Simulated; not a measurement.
# Ca2Au2Bi2, r2SCAN: a self-consistent calculation at fixed positions

Program: an electronic-structure code (development build), plane waves with its own PAW datasets. The cell is strained, with displaced atoms. It was generated, and needn't be a real material.

## Input

Lengths are in Å, energies in eV and positions fractional. Keys for the starting density, mixing and convergence are left out.

```yaml
crystal:
  lattice:
    - [-6.849831, 3.427323, 3.426741]
    - [3.426373, 0.00316, 3.426497]
    - [3.425714, 3.4251, 0.003819]
  atoms:
    - { symbol: Ca, position: [0.008676, 0.980033, 0.999036] }
    - { symbol: Ca, position: [0.495471, 0.48205, 0.511304] }
    - { symbol: Au, position: [0.122525, 0.37043, 0.362356] }
    - { symbol: Au, position: [0.606143, 0.898076, 0.835842] }
    - { symbol: Bi, position: [0.226618, 0.792514, 0.733377] }
    - { symbol: Bi, position: [0.752914, 0.272486, 0.230678] }
kpoints:
  mp_grid: { grid: [3, 4, 4], shift: [0.0, 0.5, 0.5] }
magnetization:
  spin_polarized: false
scf:
  occupations: { method: fermi_dirac }
  lower_state_search: "off"
hamiltonian:
  pseudopotentials: { kind: paw }
  xc: r2scan
basis:
  ecutwfc: 500
```

## Result

- Free energy: -54796.8283 eV per cell, -9132.8047 eV per atom (its zero depends on the PAW datasets)
- Energy extrapolated to zero smearing: -54796.8167 eV per cell
- Valence electrons: 88
- k-points at the start of the run: 24
- Spin: not polarised

Electrons near each atom are the smooth valence density's integral over a sphere (radii in Å: Ca 1.40, Au 1.40, Bi 1.40). The spheres may overlap, only waves up to 11 Å⁻¹ are summed, and the values aren't ionic charges.

| Atom | Electrons |
|---|---|
| Ca 1 | 8.50 |
| Ca 2 | 8.49 |
| Au 3 | 18.02 |
| Au 4 | 17.92 |
| Bi 5 | 12.98 |
| Bi 6 | 12.91 |

Long-wave Fourier components of the smooth valence density, as the integral over the cell of the density times exp(-iG·r), in electrons:

| h k l | d, Å | Re | Im |
|---|---|---|---|
| 1 0 0 | 7.913 | 0.99 | -1.93 |
| 1 -1 -1 | 4.133 | -4.36 | -0.52 |
| 0 1 0 | 4.130 | 2.97 | -2.06 |
| 0 0 1 | 4.129 | -1.79 | 1.99 |
| 0 1 1 | 3.958 | -9.57 | 31.5 |
| 2 0 0 | 3.957 | -2.47 | -31.1 |
| 1 -1 0 | 3.954 | -9.46 | 21.0 |
| 1 0 -1 | 3.953 | -3.87 | 29.7 |
| 1 1 0 | 3.426 | 4.07 | -1.43 |
| 2 -1 -1 | 3.425 | 3.36 | 1.67 |
| 1 0 1 | 3.425 | 4.90 | -3.30 |
| 1 1 1 | 3.146 | 0.80 | -0.65 |
| 2 -1 0 | 3.142 | 0.16 | -4.83 |
| 2 0 -1 | 3.142 | -2.54 | -1.83 |

This state isn't known to be the ground state.
